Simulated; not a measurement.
# Be2Li2P2, a composed functional: a self-consistent calculation at fixed positions

Program: an electronic-structure code (development build), plane waves with its own PAW datasets. The cell is strained, with displaced atoms. It was generated, and needn't be a real material.

## Input

Lengths are in Å, energies in eV and positions fractional. Keys for the starting density, mixing and convergence are left out.

```yaml
crystal:
  lattice:
    - [3.677048, -0.001665, -0.004037]
    - [-0.001665, 3.722331, -0.008571]
    - [-0.006732, -0.014294, 6.149526]
  atoms:
    - { symbol: Be, position: [0.992376, 0.995805, 0.990328] }
    - { symbol: Be, position: [0.499818, 0.494654, 0.999373] }
    - { symbol: Li, position: [0.494461, 0.003586, 0.657865] }
    - { symbol: Li, position: [0.004925, 0.501104, 0.334512] }
    - { symbol: P, position: [0.496914, 0.99117, 0.213818] }
    - { symbol: P, position: [0.995682, 0.509655, 0.771213] }
kpoints:
  mp_grid: { grid: [5, 5, 3], shift: [0.0, 0.0, 0.5] }
magnetization:
  spin_polarized: false
scf:
  occupations: { method: fermi_dirac }
  lower_state_search: "off"
hamiltonian:
  pseudopotentials: { kind: paw }
  xc:
    exchange: { pbe: { weight: 1.0, kappa: 0.96, mu: 0.1197 } }
    correlation: pbe
basis:
  ecutwfc: 420
```

## Result

- Free energy: -2062.7302 eV per cell, -343.7884 eV per atom (its zero depends on the PAW datasets)
- Energy extrapolated to zero smearing: -2062.7300 eV per cell
- Valence electrons: 20
- k-points at the start of the run: 38
- Spin: not polarised

Electrons near each atom are the smooth valence density's integral over a sphere (radii in Å: Be 1.31, Li 1.40, P 1.39). The spheres may overlap, only waves up to 11 Å⁻¹ are summed, and the values aren't ionic charges.

| Atom | Electrons |
|---|---|
| Be 1 | 2.02 |
| Be 2 | 2.02 |
| Li 3 | 2.69 |
| Li 4 | 2.69 |
| P 5 | 4.63 |
| P 6 | 4.61 |

Long-wave Fourier components of the smooth valence density, as the integral over the cell of the density times exp(-iG·r), in electrons:

| h k l | d, Å | Re | Im |
|---|---|---|---|
| 0 0 1 | 6.149 | 1.70 | 0.10 |
| 0 1 0 | 3.722 | 0.00 | 0.28 |
| 1 0 0 | 3.677 | 0.00 | -0.07 |
| 0 1 -1 | 3.191 | 0.08 | 0.87 |
| 0 1 1 | 3.178 | 0.15 | -0.71 |
| 1 0 -1 | 3.159 | -0.02 | -0.72 |
| 1 0 1 | 3.153 | -0.20 | 0.89 |
| 0 0 2 | 3.075 | -4.08 | -0.34 |
| 1 -1 0 | 2.617 | -5.21 | -0.13 |
| 1 1 0 | 2.615 | -5.21 | 0.04 |
| 1 1 -1 | 2.410 | 1.88 | -0.04 |
| 1 -1 1 | 2.410 | 2.07 | 0.07 |
| 1 -1 -1 | 2.407 | 1.61 | -0.02 |
| 1 1 1 | 2.402 | 1.80 | 0.04 |

This state isn't known to be the ground state.
